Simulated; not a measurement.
# Ge2LuCo2, a composed functional: a self-consistent calculation at fixed positions

Program: an electronic-structure code (development build), plane waves with its own PAW datasets. The cell is a known structure type with other elements put in, then strained and with its atoms displaced. It was generated, and needn't be a real material.

## Input

Lengths are in Å, energies in eV and positions fractional. Keys for the starting density, mixing and convergence are left out.

```yaml
crystal:
  lattice:
    - [-0.145017, 4.007905, 0.014825]
    - [4.160053, -0.145017, 0.014533]
    - [1.989683, 1.91325, -4.937077]
  atoms:
    - { symbol: Ge, position: [0.372542, 0.377959, 0.27098] }
    - { symbol: Ge, position: [0.63949, 0.605316, 0.698517] }
    - { symbol: Lu, position: [0.007592, 0.066549, 0.967785] }
    - { symbol: Co, position: [0.728182, 0.226478, 0.522885] }
    - { symbol: Co, position: [0.244628, 0.747203, 0.518732] }
kpoints:
  mp_grid: { grid: [5, 5, 4], shift: [0.5, 0.0, 0.5] }
magnetization:
  spin_polarized: false
scf:
  occupations: { method: fermi_dirac }
  lower_state_search: "off"
hamiltonian:
  pseudopotentials: { kind: paw }
  xc: { exchange: { rpbe: 0.68, slater: 0.32 }, correlation: pbe }
basis:
  ecutwfc: 420
```

## Result

- Free energy: -33363.6585 eV per cell, -6672.7317 eV per atom (its zero depends on the PAW datasets)
- Energy extrapolated to zero smearing: -33363.5932 eV per cell
- Valence electrons: 87
- k-points at the start of the run: 50
- Spin: not polarised

Electrons near each atom are the smooth valence density's integral over a sphere (radii in Å: Ge 1.40, Lu 1.40, Co 1.39). The spheres may overlap, only waves up to 11 Å⁻¹ are summed, and the values aren't ionic charges.

| Atom | Electrons |
|---|---|
| Ge 1 | 13.19 |
| Ge 2 | 13.65 |
| Lu 3 | 22.77 |
| Co 4 | 17.08 |
| Co 5 | 17.08 |

Long-wave Fourier components of the smooth valence density, as its integral over the cell times exp(-iG·r), in electrons:

| h k l | d, Å | Re | Im |
|---|---|---|---|
| 0 0 1 | 4.952 | -14.6 | 7.73 |
| 0 1 0 | 3.839 | 3.02 | -8.63 |
| 0 1 1 | 3.819 | 7.35 | -5.61 |
| 1 0 0 | 3.719 | 3.25 | -0.50 |
| 1 0 1 | 3.699 | 7.61 | 2.17 |
| 1 -1 0 | 2.989 | 9.74 | 4.40 |
| 1 1 1 | 2.784 | 9.44 | -3.17 |
| 0 1 -1 | 2.593 | 25.2 | -10.1 |
| 0 1 2 | 2.575 | 32.9 | 3.77 |
| 1 -1 -1 | 2.559 | 32.1 | 6.80 |
| 1 -1 1 | 2.558 | 34.0 | 5.44 |
| 1 0 -1 | 2.556 | 31.6 | -5.56 |
| 1 0 2 | 2.537 | 29.7 | 7.97 |
| 0 0 2 | 2.476 | 20.3 | -2.84 |

This state isn't known to be the ground state.
